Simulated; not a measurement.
# SeS3Si2, a composed functional: a self-consistent calculation at fixed positions

Program: an electronic-structure code (development build), plane waves with its own PAW datasets. The cell is a crystal's, with a point defect. It was generated, and needn't be a real material.

## Input

Lengths are in Å, energies in eV and positions fractional. Keys for the starting density, mixing and convergence are left out.

```yaml
crystal:
  lattice:
    - [-0.009459, 5.565622, 0.069217]
    - [5.434136, -0.009459, -0.064722]
    - [2.76439, 2.722414, -4.449835]
  atoms:
    - { symbol: Se, position: [0.392869, 0.335445, 0.743967] }
    - { symbol: S, position: [0.670767, 0.109459, 0.255724] }
    - { symbol: S, position: [0.87459, 0.883515, 0.766947] }
    - { symbol: S, position: [0.112057, 0.611361, 0.250784] }
    - { symbol: Si, position: [0.997835, 0.022651, 0.979496] }
    - { symbol: Si, position: [0.740673, 0.240214, 0.531235] }
kpoints:
  mp_grid: { grid: [4, 4, 4], shift: [0.0, 0.0, 0.0] }
magnetization:
  spin_polarized: false
scf:
  occupations: { method: fermi_dirac, width: 0.1127 }
  lower_state_search: "off"
hamiltonian:
  pseudopotentials: { kind: paw }
  xc: { exchange: { rpw86: 0.77, b88: 0.23 }, correlation: pbesol }
basis:
  ecutwfc: 420
```

## Result

- Free energy: -9551.3916 eV per cell, -1591.8986 eV per atom (its zero depends on the PAW datasets)
- Energy extrapolated to zero smearing: -9551.3916 eV per cell
- Valence electrons: 42
- k-points at the start of the run: 36
- Spin: not polarised

Electrons near each atom are the smooth valence density's integral over a sphere (radii in Å: Se 1.40, S 1.32, Si 1.40). The spheres may overlap, only waves up to 11 Å⁻¹ are summed, and the values aren't ionic charges.

| Atom | Electrons |
|---|---|
| Se 1 | 15.49 |
| S 2 | 5.52 |
| S 3 | 5.54 |
| S 4 | 5.37 |
| Si 5 | 4.11 |
| Si 6 | 4.20 |

Long-wave Fourier components of the smooth valence density, as its integral over the cell times exp(-iG·r), in electrons:

| h k l | d, Å | Re | Im |
|---|---|---|---|
| 1 0 0 | 4.772 | -4.16 | -2.08 |
| 0 1 1 | 4.687 | 11.7 | -0.74 |
| 1 0 1 | 4.666 | 8.93 | -10.0 |
| 0 1 0 | 4.590 | -1.41 | -11.0 |
| 0 0 1 | 4.450 | -0.22 | 9.59 |
| 1 -1 0 | 3.893 | 8.27 | -2.55 |
| 1 1 1 | 3.881 | -8.75 | -1.63 |
| 1 -1 -1 | 2.981 | -2.74 | -17.5 |
| 1 1 0 | 2.926 | 0.66 | 18.2 |
| 1 1 2 | 2.924 | 3.20 | -18.1 |
| 1 -1 1 | 2.882 | 6.33 | 17.4 |
| 2 0 1 | 2.782 | -15.0 | 3.18 |
| 0 2 1 | 2.716 | -13.6 | -5.60 |
| 1 0 -1 | 2.645 | -4.08 | 6.73 |

This state isn't known to be the ground state.
